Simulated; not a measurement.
# TeCu2Na2O6, a composed functional: a self-consistent calculation at fixed positions

Program: an electronic-structure code (development build), plane waves with its own PAW datasets. The cell is strained, with displaced atoms. It was generated, and needn't be a real material.

## Input

Lengths are in Å, energies in eV and positions fractional. Keys for the starting density, mixing and convergence are left out.

```yaml
crystal:
  lattice:
    - [2.824799, 4.236992, -0.028605]
    - [2.856903, -4.258107, -0.033814]
    - [2.439884, -0.012111, -5.278742]
  atoms:
    - { symbol: Te, position: [0.019819, 0.012264, 0.995546] }
    - { symbol: Cu, position: [0.658188, 0.326804, 0.998859] }
    - { symbol: Cu, position: [0.339175, 0.663669, 0.012756] }
    - { symbol: Na, position: [0.199663, 0.826358, 0.499488] }
    - { symbol: Na, position: [0.811743, 0.176123, 0.499565] }
    - { symbol: O, position: [0.355787, 0.046492, 0.78144] }
    - { symbol: O, position: [0.974323, 0.638949, 0.207982] }
    - { symbol: O, position: [0.631195, 0.96686, 0.209727] }
    - { symbol: O, position: [0.027304, 0.359228, 0.793705] }
    - { symbol: O, position: [0.752531, 0.745594, 0.836309] }
    - { symbol: O, position: [0.224351, 0.238114, 0.181932] }
kpoints:
  mp_grid: { grid: [4, 4, 4], shift: [0.0, 0.5, 0.5] }
magnetization:
  spin_polarized: false
scf:
  occupations: { method: fermi_dirac }
  lower_state_search: "off"
hamiltonian:
  pseudopotentials: { kind: paw }
  xc: { exchange: { b88: 0.73, rpw86: 0.27 }, correlation: lyp }
basis:
  ecutwfc: 420
```

## Result

- Free energy: -26686.2265 eV per cell, -2426.0206 eV per atom (its zero depends on the PAW datasets)
- Energy extrapolated to zero smearing: -26686.1470 eV per cell
- Valence electrons: 108
- k-points at the start of the run: 32
- Spin: not polarised

Electrons near each atom are the smooth valence density's integral over a sphere (radii in Å: Te 1.40, Cu 1.40, Na 1.40, O 0.95). The spheres may overlap, only waves up to 11 Å⁻¹ are summed, and the values aren't ionic charges.

| Atom | Electrons |
|---|---|
| Te 1 | 15.58 |
| Cu 2 | 19.24 |
| Cu 3 | 19.18 |
| Na 4 | 8.58 |
| Na 5 | 8.56 |
| O 6 | 5.86 |
| O 7 | 5.78 |
| O 8 | 5.75 |
| O 9 | 5.81 |
| O 10 | 5.72 |
| O 11 | 5.78 |

Long-wave Fourier components of the smooth valence density, as its integral over the cell times exp(-iG·r), in electrons:

| h k l | d, Å | Re | Im |
|---|---|---|---|
| 0 0 1 | 5.252 | 41.5 | -1.19 |
| 0 1 0 | 4.404 | 6.20 | -1.86 |
| 1 0 0 | 4.380 | 3.65 | -2.03 |
| 1 -1 0 | 4.247 | -13.5 | -0.02 |
| 0 1 1 | 4.230 | -8.35 | -0.43 |
| 1 0 1 | 4.205 | -10.5 | -0.16 |
| 1 -1 -1 | 3.304 | 5.13 | -1.50 |
| 1 -1 1 | 3.301 | 9.32 | 1.14 |
| 0 1 -1 | 2.890 | -12.6 | -1.08 |
| 1 0 -1 | 2.884 | -8.92 | -0.87 |
| 1 1 1 | 2.835 | 25.8 | -1.20 |
| 0 1 2 | 2.745 | -2.73 | 0.66 |
| 1 0 2 | 2.737 | -10.1 | 1.53 |
| 0 0 2 | 2.626 | 28.7 | -1.25 |

This state isn't known to be the ground state.
